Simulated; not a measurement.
# Ta6Al2C4Se2NdK, a composed functional: a self-consistent calculation at fixed positions

Program: an electronic-structure code (development build), plane waves with its own PAW datasets. The cell is a stack of two films. It was generated, and needn't be a real material.

## Input

Lengths are in Å, energies in eV and positions fractional. Keys for the starting density, mixing and convergence are left out.

```yaml
crystal:
  lattice:
    - [3.712915, -0.019409, 0.095863]
    - [-1.839644, -3.307162, -0.059639]
    - [0.64931, 0.091572, 25.296077]
  atoms:
    - { symbol: Ta, position: [0.268073, 0.355197, 0.017829] }
    - { symbol: Ta, position: [0.610319, 0.027396, 0.282154] }
    - { symbol: Ta, position: [0.260806, 0.32174, 0.137362] }
    - { symbol: Ta, position: [0.595981, 0.013974, 0.409294] }
    - { symbol: Ta, position: [0.940976, 0.692778, 0.472867] }
    - { symbol: Ta, position: [0.962365, 0.649115, 0.211736] }
    - { symbol: Al, position: [0.913971, 0.665361, 0.080465] }
    - { symbol: Al, position: [0.937853, 0.646877, 0.346031] }
    - { symbol: C, position: [0.597835, 0.008439, 0.504763] }
    - { symbol: C, position: [0.311721, 0.382051, 0.248236] }
    - { symbol: C, position: [0.607508, 0.001149, 0.171143] }
    - { symbol: C, position: [0.252294, 0.333425, 0.441052] }
    - { symbol: Se, position: [0.363074, 0.210812, 0.748243] }
    - { symbol: Se, position: [0.103689, 0.52578, 0.91985] }
    - { symbol: Nd, position: [0.74905, 0.83038, 0.829729] }
    - { symbol: K, position: [0.067704, 0.500637, 0.613616] }
kpoints:
  mp_grid: { grid: [6, 5, 1], shift: [0.0, 0.5, 0.5] }
magnetization:
  spin_polarized: false
scf:
  occupations: { method: cold, width: 0.0355 }
  lower_state_search: "off"
hamiltonian:
  pseudopotentials: { kind: paw }
  xc: { exchange: { slater: 0.35, rpw86: 0.65 }, correlation: pbe }
basis:
  ecutwfc: 420
```

## Result

- Free energy: -80926.7158 eV per cell, -5057.9197 eV per atom (its zero depends on the PAW datasets)
- Energy extrapolated to zero smearing: -80926.7154 eV per cell
- Valence electrons: 155
- k-points at the start of the run: 16
- Spin: not polarised

Electrons near each atom are the smooth valence density's integral over a sphere (radii in Å: Ta 1.40, Al 1.40, C 1.06, Se 1.40, Nd 1.40, K 1.40). The spheres may overlap, only waves up to 11 Å⁻¹ are summed, and the values aren't ionic charges.

| Atom | Electrons |
|---|---|
| Ta 1 | 10.89 |
| Ta 2 | 11.37 |
| Ta 3 | 11.43 |
| Ta 4 | 11.56 |
| Ta 5 | 11.48 |
| Ta 6 | 11.54 |
| Al 7 | 2.59 |
| Al 8 | 2.41 |
| C 9 | 3.57 |
| C 10 | 3.79 |
| C 11 | 3.75 |
| C 12 | 3.78 |
| Se 13 | 14.94 |
| Se 14 | 14.94 |
| Nd 15 | 11.50 |
| K 16 | 7.80 |

Long-wave Fourier components of the smooth valence density, as its integral over the cell times exp(-iG·r), in electrons:

| h k l | d, Å | Re | Im |
|---|---|---|---|
| 0 0 1 | 25.270 | 6.96 | -16.5 |
| 0 0 2 | 12.635 | -7.31 | 14.4 |
| 0 0 3 | 8.424 | -22.0 | -5.19 |
| 0 0 4 | 6.318 | 14.5 | 19.2 |
| 0 0 5 | 5.054 | 6.71 | -7.07 |
| 0 0 6 | 4.212 | -16.1 | 14.8 |
| 0 0 7 | 3.610 | 4.72 | -20.3 |
| 0 1 0 | 3.317 | -9.37 | -7.37 |
| 0 1 -1 | 3.292 | -19.5 | -1.30 |
| 0 1 1 | 3.285 | -14.4 | -12.9 |
| 1 0 0 | 3.252 | 3.55 | -13.2 |
| 1 0 1 | 3.243 | 13.9 | -14.0 |
| 1 -1 0 | 3.223 | -4.51 | 5.42 |
| 1 -1 1 | 3.217 | 17.4 | 19.1 |

This state isn't known to be the ground state.
